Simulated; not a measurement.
# Yb4Cd4Au4, PBE: a self-consistent calculation at fixed positions

Program: an electronic-structure code (development build), plane waves with its own PAW datasets. The cell matches entry 1510081 of the Crystallography Open Database, at 0.981 times its volume per atom.

## Input

Lengths are in Å, energies in eV and positions fractional. Keys for the starting density, mixing and convergence are left out.

```yaml
crystal:
  lattice:
    - [7.270558, 0.0, 0.0]
    - [0.0, 4.302274, 0.0]
    - [0.0, 0.0, 8.703126]
  atoms:
    - { symbol: Yb, position: [0.04325, 0.25, 0.6799] }
    - { symbol: Yb, position: [0.45675, 0.75, 0.1799] }
    - { symbol: Yb, position: [0.54325, 0.25, 0.8201] }
    - { symbol: Yb, position: [0.95675, 0.75, 0.3201] }
    - { symbol: Cd, position: [0.1398, 0.25, 0.05949] }
    - { symbol: Cd, position: [0.3602, 0.75, 0.55949] }
    - { symbol: Cd, position: [0.6398, 0.25, 0.44051] }
    - { symbol: Cd, position: [0.8602, 0.75, 0.94051] }
    - { symbol: Au, position: [0.24977, 0.25, 0.36901] }
    - { symbol: Au, position: [0.25023, 0.75, 0.86901] }
    - { symbol: Au, position: [0.74977, 0.25, 0.13099] }
    - { symbol: Au, position: [0.75023, 0.75, 0.63099] }
kpoints:
  mp_grid: { grid: [3, 4, 2], shift: [0.0, 0.0, 0.0] }
magnetization:
  spin_polarized: false
scf:
  occupations: { method: fermi_dirac }
  lower_state_search: "off"
hamiltonian:
  pseudopotentials: { kind: paw }
  xc: pbe
basis:
  ecutwfc: 420
```

## Result

- Free energy: -140802.9319 eV per cell, -11733.5777 eV per atom (its zero depends on the PAW datasets)
- Energy extrapolated to zero smearing: -140802.6682 eV per cell
- Valence electrons: 252
- k-points at the start of the run: 12
- Spin: not polarised

Electrons near each atom are the smooth valence density's integral over a sphere (radii in Å: Yb 1.40, Cd 1.40, Au 1.40). The spheres may overlap, only waves up to 11 Å⁻¹ are summed, and the values aren't ionic charges.

| Atom | Electrons |
|---|---|
| Yb 1 | 22.01 |
| Yb 2 | 22.01 |
| Yb 3 | 22.01 |
| Yb 4 | 22.01 |
| Cd 5 | 18.84 |
| Cd 6 | 18.84 |
| Cd 7 | 18.84 |
| Cd 8 | 18.84 |
| Au 9 | 17.93 |
| Au 10 | 17.93 |
| Au 11 | 17.93 |
| Au 12 | 17.93 |

Long-wave Fourier components of the smooth valence density, as its integral over the cell times exp(-iG·r), in electrons:

| h k l | d, Å | Re | Im |
|---|---|---|---|
| 1 0 1 | 5.580 | 7.23 | 0.00 |
| 1 0 -1 | 5.580 | 7.23 | 0.00 |
| 0 0 2 | 4.352 | -6.41 | 0.00 |
| 0 1 1 | 3.857 | 3.45 | 0.00 |
| 0 1 -1 | 3.857 | -3.45 | 0.00 |
| 1 0 2 | 3.734 | 7.85 | 0.00 |
| 1 0 -2 | 3.734 | -7.85 | 0.00 |
| 2 0 0 | 3.635 | -3.37 | 0.00 |
| 1 1 1 | 3.407 | 1.55 | 0.00 |
| 1 1 -1 | 3.407 | 1.55 | 0.00 |
| 1 -1 1 | 3.407 | -1.55 | 0.00 |
| 1 -1 -1 | 3.407 | -1.55 | 0.00 |
| 2 0 1 | 3.354 | 11.8 | 0.00 |
| 2 0 -1 | 3.354 | -11.8 | 0.00 |

This state isn't known to be the ground state.
